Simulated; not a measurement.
# TlCd2Ce, PBE: a self-consistent calculation at fixed positions

Program: an electronic-structure code (development build), plane waves with its own PAW datasets. The cell is a known structure type with other elements put in, then strained and with its atoms displaced. It was generated, and needn't be a real material.

## Input

Lengths are in Å, energies in eV and positions fractional. Keys for the starting density, mixing and convergence are left out.

```yaml
crystal:
  lattice:
    - [-0.038599, 3.502641, 3.498022]
    - [3.512402, -0.036385, 3.495807]
    - [3.510451, 3.498476, -0.034435]
  atoms:
    - { symbol: Tl, position: [0.006326, 0.982881, 0.022976] }
    - { symbol: Cd, position: [0.25996, 0.254189, 0.243563] }
    - { symbol: Cd, position: [0.75718, 0.768282, 0.733582] }
    - { symbol: Ce, position: [0.51752, 0.50979, 0.483676], spin: 1.0 }
kpoints:
  mp_grid: { grid: [5, 5, 5], shift: [0.5, 0.5, 0.0] }
magnetization:
  spin_polarized: true
scf:
  occupations: { method: fermi_dirac }
hamiltonian:
  pseudopotentials: { kind: paw }
  xc: pbe
basis:
  ecutwfc: 420
```

## Result

- Free energy: -34528.6684 eV per cell, -8632.1671 eV per atom (its zero depends on the PAW datasets)
- Energy extrapolated to zero smearing: -34528.5709 eV per cell
- Valence electrons: 65
- k-points at the start of the run: 63
- Spin: collinear
- Total spin moment of the cell: about 0.7 μB

Electrons near each atom are the smooth valence density's integral over a sphere (radii in Å: Tl 1.40, Cd 1.40, Ce 1.40). The spheres may overlap, only waves up to 11 Å⁻¹ are summed, and the values aren't ionic charges. The spin moments are the program's own, from other spheres that don't overlap.

| Atom | Electrons | Spin moment, μB |
|---|---|---|
| Tl 1 | 11.43 | -0.01 |
| Cd 2 | 18.94 | 0.00 |
| Cd 3 | 18.95 | 0.00 |
| Ce 4 | 9.49 | 0.61 |

Long-wave Fourier components of the smooth valence density, as its integral over the cell times exp(-iG·r), in electrons:

| h k l | d, Å | Re | Im |
|---|---|---|---|
| 1 0 0 | 4.083 | 1.90 | 0.42 |
| 0 1 0 | 4.080 | 3.50 | 1.29 |
| 0 0 1 | 4.077 | 1.09 | -2.08 |
| 1 1 1 | 4.024 | 2.03 | -0.21 |
| 0 1 1 | 3.530 | -15.8 | -0.09 |
| 1 0 1 | 3.518 | -15.9 | -2.04 |
| 1 1 0 | 3.514 | -15.6 | 3.21 |
| 1 -1 0 | 2.507 | 31.9 | -0.57 |
| 1 0 -1 | 2.504 | 31.7 | -3.01 |
| 0 1 -1 | 2.498 | 31.4 | -2.44 |
| 1 1 2 | 2.478 | 31.5 | -0.64 |
| 1 2 1 | 2.478 | 31.3 | -3.07 |
| 2 1 1 | 2.475 | 31.3 | -3.62 |
| 1 -1 -1 | 2.139 | 2.68 | 0.27 |

This state isn't known to be the ground state. An open f shell has many self-consistent states, and a run often ends in a higher one.
